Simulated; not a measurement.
# HoO6IrBa2, LDA: a self-consistent calculation at fixed positions

Program: an electronic-structure code (development build), plane waves with its own PAW datasets. The cell is a known structure type with other elements put in, then strained and with its atoms displaced. It was generated, and needn't be a real material.

## Input

Lengths are in Å, energies in eV and positions fractional. Keys for the starting density, mixing and convergence are left out.

```yaml
crystal:
  lattice:
    - [-0.001804, 4.12761, 4.127403]
    - [4.118925, -0.044908, 4.170507]
    - [4.078838, 4.130627, -0.004821]
  atoms:
    - { symbol: Ho, position: [0.518612, 0.516152, 0.51541] }
    - { symbol: O, position: [0.751789, 0.271082, 0.240735] }
    - { symbol: O, position: [0.274731, 0.72951, 0.273571] }
    - { symbol: O, position: [0.240687, 0.775954, 0.749939] }
    - { symbol: O, position: [0.758269, 0.245192, 0.757382] }
    - { symbol: O, position: [0.246064, 0.241506, 0.744238] }
    - { symbol: O, position: [0.733336, 0.766314, 0.252969] }
    - { symbol: Ir, position: [0.008442, 0.991961, 0.997091] }
    - { symbol: Ba, position: [0.271731, 0.245234, 0.230134] }
    - { symbol: Ba, position: [0.744097, 0.74247, 0.754262] }
kpoints:
  mp_grid: { grid: [4, 4, 4], shift: [0.0, 0.5, 0.5] }
magnetization:
  spin_polarized: false
scf:
  occupations: { method: fermi_dirac }
  lower_state_search: "off"
hamiltonian:
  pseudopotentials: { kind: paw }
  xc: lda
basis:
  ecutwfc: 420
```

## Result

- Free energy: -37659.0294 eV per cell, -3765.9029 eV per atom (its zero depends on the PAW datasets)
- Energy extrapolated to zero smearing: -37658.6895 eV per cell
- Valence electrons: 94
- k-points at the start of the run: 32
- Spin: not polarised

Electrons near each atom are the smooth valence density's integral over a sphere (radii in Å: Ho 1.40, O 0.95, Ir 1.40, Ba 1.40). The spheres may overlap, only waves up to 11 Å⁻¹ are summed, and the values aren't ionic charges.

| Atom | Electrons |
|---|---|
| Ho 1 | 19.95 |
| O 2 | 5.59 |
| O 3 | 5.60 |
| O 4 | 5.73 |
| O 5 | 5.67 |
| O 6 | 5.60 |
| O 7 | 5.70 |
| Ir 8 | 16.20 |
| Ba 9 | 7.37 |
| Ba 10 | 7.38 |

Long-wave Fourier components of the smooth valence density, as its integral over the cell times exp(-iG·r), in electrons:

| h k l | d, Å | Re | Im |
|---|---|---|---|
| 0 1 0 | 4.823 | -3.42 | 2.28 |
| 0 0 1 | 4.761 | -3.38 | 1.93 |
| 1 0 0 | 4.757 | -5.46 | 1.38 |
| 1 1 1 | 4.754 | -2.54 | 5.50 |
| 1 0 1 | 4.151 | 28.0 | -0.48 |
| 1 1 0 | 4.151 | 27.7 | -5.39 |
| 0 1 1 | 4.099 | 27.8 | -2.42 |
| 0 1 -1 | 2.952 | 20.8 | -2.62 |
| 1 -1 0 | 2.932 | 20.7 | -0.90 |
| 1 2 1 | 2.930 | 19.7 | -2.74 |
| 2 1 1 | 2.919 | 19.5 | -5.70 |
| 1 0 -1 | 2.904 | 20.2 | -2.04 |
| 1 1 2 | 2.902 | 19.4 | -1.48 |
| 1 -1 1 | 2.517 | -1.71 | 0.35 |

This state isn't known to be the ground state.
